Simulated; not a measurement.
# YbPt3, LDA with spin-orbit coupling: a self-consistent calculation at fixed positions

Program: an electronic-structure code (development build), plane waves with its own PAW datasets. The cell is strained, with displaced atoms. It was generated, and needn't be a real material.

## Input

Lengths are in Å, energies in eV and positions fractional. Keys for the starting density, mixing and convergence are left out.

```yaml
crystal:
  lattice:
    - [4.12725, 0.043322, 0.087292]
    - [0.043322, 4.168559, 0.101451]
    - [0.087292, 0.101451, 4.020752]
  atoms:
    - { symbol: Yb, position: [0.982714, 0.003417, 0.035472], spin: 1, spin_axis: [0.99972, 0.01049, 0.02114] }
    - { symbol: Pt, position: [0.004185, 0.511242, 0.468775] }
    - { symbol: Pt, position: [0.527262, 0.013353, 0.514331] }
    - { symbol: Pt, position: [0.585708, 0.50697, 0.893265] }
kpoints:
  mp_grid: { grid: [5, 4, 5], shift: [0.0, 0.0, 0.5] }
magnetization:
  noncollinear: true
  spin_orbit: true
scf:
  occupations: { method: methfessel_paxton, width: 0.1014 }
hamiltonian:
  pseudopotentials: { kind: paw_fr }
  xc: lda
basis:
  ecutwfc: 420
```

## Result

- Free energy: -50412.1346 eV per cell, -12603.0336 eV per atom (its zero depends on the PAW datasets)
- Energy extrapolated to zero smearing: -50412.1351 eV per cell
- Valence electrons: 78
- k-points at the start of the run: 100
- Spin: spinor wavefunctions
- Total spin moment of the cell: about (0.1, -0.2, 0.3) μB

Electrons near each atom are the smooth valence density's integral over a sphere (radii in Å: Yb 1.40, Pt 1.40). The spheres may overlap, only waves up to 11 Å⁻¹ are summed, and the values aren't ionic charges. The spin moments are the program's own, under a smooth weight round each atom that overlaps its neighbours', so an atom can show some of a neighbour's spin and they needn't add up to the total.

| Atom | Electrons | Spin moment (x, y, z), μB |
|---|---|---|
| Yb 1 | 22.40 | 0.12, -0.19, 0.21 |
| Pt 2 | 17.15 | 0.01, -0.01, 0.01 |
| Pt 3 | 17.09 | 0.01, -0.01, 0.01 |
| Pt 4 | 17.22 | 0.00, -0.01, 0.01 |

Long-wave Fourier components of the smooth valence density, as the integral over the cell of the density times exp(-iG·r), in electrons:

| h k l | d, Å | Re | Im |
|---|---|---|---|
| 0 1 0 | 4.164 | 5.57 | 0.01 |
| 1 0 0 | 4.124 | 7.59 | 11.1 |
| 0 0 1 | 4.014 | 2.50 | 2.69 |
| 0 1 1 | 2.963 | 7.17 | -7.03 |
| 1 1 0 | 2.959 | 4.11 | -0.71 |
| 1 0 1 | 2.939 | 5.35 | -7.77 |
| 1 -1 0 | 2.902 | 4.18 | -2.44 |
| 0 1 -1 | 2.822 | 7.34 | 7.08 |
| 1 0 -1 | 2.818 | 11.5 | 16.1 |
| 1 1 1 | 2.459 | 39.6 | -3.26 |
| 1 -1 -1 | 2.357 | 32.5 | -4.00 |
| 1 -1 1 | 2.347 | 37.6 | 0.63 |
| 1 1 -1 | 2.311 | 30.9 | -7.08 |
| 0 2 0 | 2.082 | 32.5 | -3.22 |

This state isn't known to be the ground state.
